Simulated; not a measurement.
# O3NbH, r2SCAN with spin-orbit coupling: a self-consistent calculation at fixed positions

Program: an electronic-structure code (development build), plane waves with its own PAW datasets. The cell is a known structure type with other elements put in, at an estimated volume, with no exact symmetry. It was generated, and needn't be a real material.

## Input

Lengths are in Å, energies in eV and positions fractional. Keys for the starting density, mixing and convergence are left out.

```yaml
crystal:
  lattice:
    - [4.816381, 0.0, 0.0]
    - [2.30326, 4.707783, 0.0]
    - [-2.334421, 1.112455, 4.006611]
  atoms:
    - { symbol: O, position: [0.3546, 0.2248, 0.9717] }
    - { symbol: Nb, position: [0.2087, 0.9368, 0.852], spin: 1, spin_axis: [0.85217, -0.46149, 0.24664] }
    - { symbol: O, position: [0.0112, 0.7636, 0.5628] }
    - { symbol: O, position: [0.2734, 0.7679, 0.2073] }
    - { symbol: H, position: [0.2214, 0.429, 0.3612] }
kpoints:
  mp_grid: { grid: [5, 4, 5], shift: [0.5, 0.0, 0.5] }
magnetization:
  noncollinear: true
  spin_orbit: true
scf:
  occupations: { method: fermi_dirac }
hamiltonian:
  pseudopotentials: { kind: paw_fr }
  xc: r2scan
basis:
  ecutwfc: 500
```

## Result

- Free energy: -6273.9951 eV per cell, -1254.7990 eV per atom (its zero depends on the PAW datasets)
- Energy extrapolated to zero smearing: -6273.9749 eV per cell
- Valence electrons: 32
- k-points at the start of the run: 100
- Spin: spinor wavefunctions
- Total spin moment of the cell: about (0.0, 0.0, 0.0) μB

Electrons near each atom are the smooth valence density's integral over a sphere (radii in Å: O 0.95, Nb 1.40, H 0.66). The spheres may overlap, only waves up to 11 Å⁻¹ are summed, and the values aren't ionic charges. The spin moments are the program's own, under a smooth weight round each atom that overlaps its neighbours', so an atom can show some of a neighbour's spin and they needn't add up to the total.

| Atom | Electrons | Spin moment (x, y, z), μB |
|---|---|---|
| O 1 | 5.53 | -0.33, 0.18, -0.10 |
| Nb 2 | 12.46 | 0.03, -0.01, 0.01 |
| O 3 | 5.68 | -0.14, 0.08, -0.04 |
| O 4 | 5.71 | 0.00, 0.00, 0.00 |
| H 5 | 0.36 | 0.37, -0.20, 0.11 |

Long-wave Fourier components of the smooth valence density, as its integral over the cell times exp(-iG·r), in electrons:

| h k l | d, Å | Re | Im |
|---|---|---|---|
| 0 1 0 | 4.536 | 9.72 | 8.68 |
| 0 0 1 | 4.007 | 6.35 | 4.08 |
| 1 0 -1 | 3.968 | -8.84 | -13.5 |
| 1 1 0 | 3.967 | 5.95 | 0.28 |
| 1 0 0 | 3.635 | 3.41 | -17.6 |
| 1 1 -1 | 3.518 | -2.28 | -5.27 |
| 0 1 1 | 3.504 | 6.19 | -0.43 |
| 0 1 -1 | 2.669 | 2.91 | -9.65 |
| 1 -1 -1 | 2.641 | -6.39 | -6.67 |
| 1 2 0 | 2.594 | 4.08 | 5.69 |
| 1 1 1 | 2.419 | 0.01 | -5.77 |
| 2 1 -1 | 2.407 | 1.35 | -5.07 |
| 1 0 -2 | 2.384 | -3.38 | 3.53 |
| 1 -1 0 | 2.325 | -1.72 | -10.9 |

This state isn't known to be the ground state.
